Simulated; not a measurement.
# Ag4S7Ge2, r2SCAN: a self-consistent calculation at fixed positions

Program: an electronic-structure code (development build), plane waves with its own PAW datasets. The cell is a crystal's, with a point defect. It was generated, and needn't be a real material.

## Input

Lengths are in Å, energies in eV and positions fractional. Keys for the starting density, mixing and convergence are left out.

```yaml
crystal:
  lattice:
    - [6.171156, 3.674633, -0.052743]
    - [6.114451, -3.580183, -0.013607]
    - [0.035699, 0.035073, -6.559088]
  atoms:
    - { symbol: Ag, position: [0.972712, 0.320909, 0.045819] }
    - { symbol: Ag, position: [0.089728, 0.642057, 0.530028] }
    - { symbol: Ag, position: [0.674944, 0.009036, 0.017818] }
    - { symbol: Ag, position: [0.289505, 0.020985, 0.549608] }
    - { symbol: S, position: [0.350752, 0.672838, 0.674877] }
    - { symbol: S, position: [0.68723, 0.32654, 0.224841] }
    - { symbol: S, position: [0.95692, 0.33278, 0.613646] }
    - { symbol: S, position: [0.035136, 0.70669, 0.106037] }
    - { symbol: S, position: [0.676525, 0.070027, 0.585562] }
    - { symbol: S, position: [0.341358, 0.944349, 0.091443] }
    - { symbol: Ge, position: [0.406636, 0.57531, 0.041899] }
    - { symbol: Ge, position: [0.607591, 0.37916, 0.561569] }
    - { symbol: S, position: [0.631362, 0.687717, 0.768044] }
kpoints:
  mp_grid: { grid: [3, 3, 3], shift: [0.5, 0.5, 0.0] }
magnetization:
  spin_polarized: false
scf:
  occupations: { method: fermi_dirac, width: 0.0484 }
  lower_state_search: "off"
hamiltonian:
  pseudopotentials: { kind: paw }
  xc: r2scan
total_charge: 1
basis:
  ecutwfc: 500
```

## Result

- Free energy: -45365.5296 eV per cell, -3489.6561 eV per atom (its zero depends on the PAW datasets)
- Energy extrapolated to zero smearing: -45365.5086 eV per cell
- Valence electrons: 145
- k-points at the start of the run: 14
- Spin: not polarised

Electrons near each atom are the smooth valence density's integral over a sphere (radii in Å: Ag 1.40, S 1.32, Ge 1.40). The spheres may overlap, only waves up to 11 Å⁻¹ are summed, and the values aren't ionic charges.

| Atom | Electrons |
|---|---|
| Ag 1 | 17.92 |
| Ag 2 | 17.96 |
| Ag 3 | 17.88 |
| Ag 4 | 17.98 |
| S 5 | 5.78 |
| S 6 | 5.44 |
| S 7 | 5.26 |
| S 8 | 5.18 |
| S 9 | 5.44 |
| S 10 | 5.13 |
| Ge 11 | 12.84 |
| Ge 12 | 13.61 |
| S 13 | 5.25 |

Long-wave Fourier components of the smooth valence density, as its integral over the cell times exp(-iG·r), in electrons:

| h k l | d, Å | Re | Im |
|---|---|---|---|
| 0 0 1 | 6.559 | 0.09 | 7.51 |
| 1 0 0 | 6.289 | -4.10 | -1.85 |
| 0 1 0 | 6.204 | -5.15 | -3.71 |
| 1 1 0 | 6.142 | 9.90 | -2.58 |
| 1 0 1 | 4.573 | 0.67 | 14.8 |
| 0 1 -1 | 4.515 | 8.20 | -5.52 |
| 1 1 1 | 4.507 | -0.56 | -3.25 |
| 1 0 -1 | 4.506 | -4.80 | 26.9 |
| 0 1 1 | 4.499 | -2.47 | -4.67 |
| 1 1 -1 | 4.459 | -7.59 | -1.12 |
| 1 -1 0 | 3.627 | -34.0 | 4.92 |
| 2 1 0 | 3.590 | -37.0 | -2.30 |
| 1 2 0 | 3.542 | -51.9 | -2.67 |
| 0 0 2 | 3.279 | 59.7 | -48.9 |

This state isn't known to be the ground state.
